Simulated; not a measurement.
# In2Li4Au2, r2SCAN: a self-consistent calculation at fixed positions

Program: an electronic-structure code (development build), plane waves with its own PAW datasets. The cell is strained, with displaced atoms. It was generated, and needn't be a real material.

## Input

Lengths are in Å, energies in eV and positions fractional. Keys for the starting density, mixing and convergence are left out.

```yaml
crystal:
  lattice:
    - [-3.166635, 6.40907, 3.223822]
    - [3.19016, 0.009023, 3.229301]
    - [3.191997, 3.213623, 0.007186]
  atoms:
    - { symbol: In, position: [0.990684, 0.002347, 0.992139] }
    - { symbol: In, position: [0.499895, 0.504607, 0.979945] }
    - { symbol: Li, position: [0.118362, 0.368119, 0.248388] }
    - { symbol: Li, position: [0.615035, 0.874559, 0.238801] }
    - { symbol: Au, position: [0.367665, 0.127919, 0.75253] }
    - { symbol: Au, position: [0.864071, 0.605611, 0.749165] }
    - { symbol: Li, position: [0.250096, 0.746642, 0.50832] }
    - { symbol: Li, position: [0.737988, 0.238115, 0.53482] }
kpoints:
  mp_grid: { grid: [3, 5, 5], shift: [0.0, 0.5, 0.0] }
magnetization:
  spin_polarized: false
scf:
  occupations: { method: fermi_dirac }
  lower_state_search: "off"
hamiltonian:
  pseudopotentials: { kind: paw }
  xc: r2scan
basis:
  ecutwfc: 500
```

## Result

- Free energy: -38375.2951 eV per cell, -4796.9119 eV per atom (its zero depends on the PAW datasets)
- Energy extrapolated to zero smearing: -38375.2597 eV per cell
- Valence electrons: 76
- k-points at the start of the run: 38
- Spin: not polarised

Electrons near each atom are the smooth valence density's integral over a sphere (radii in Å: In 1.40, Li 1.40, Au 1.40). The spheres may overlap, only waves up to 11 Å⁻¹ are summed, and the values aren't ionic charges.

| Atom | Electrons |
|---|---|
| In 1 | 11.59 |
| In 2 | 11.62 |
| Li 3 | 2.72 |
| Li 4 | 2.77 |
| Au 5 | 17.95 |
| Au 6 | 17.96 |
| Li 7 | 2.77 |
| Li 8 | 2.82 |

Long-wave Fourier components of the smooth valence density, as its integral over the cell times exp(-iG·r), in electrons:

| h k l | d, Å | Re | Im |
|---|---|---|---|
| 1 0 0 | 7.388 | -0.56 | 0.89 |
| 0 1 0 | 3.883 | -1.15 | -1.40 |
| 1 0 1 | 3.869 | -0.72 | -0.50 |
| 0 1 1 | 3.856 | 2.00 | -2.09 |
| 1 1 1 | 3.712 | 15.9 | -21.2 |
| 0 0 1 | 3.701 | 13.9 | 25.5 |
| 1 -1 0 | 3.698 | 13.6 | -22.3 |
| 2 0 0 | 3.694 | 10.8 | 23.9 |
| 1 1 0 | 3.224 | -8.58 | -2.55 |
| 2 0 1 | 3.207 | -8.74 | -1.15 |
| 1 -1 -1 | 3.185 | -8.74 | -0.31 |
| 2 1 1 | 2.955 | 1.51 | 2.28 |
| 1 0 -1 | 2.938 | 0.46 | 1.13 |
| 2 -1 0 | 2.929 | -0.49 | -0.17 |

This state isn't known to be the ground state.
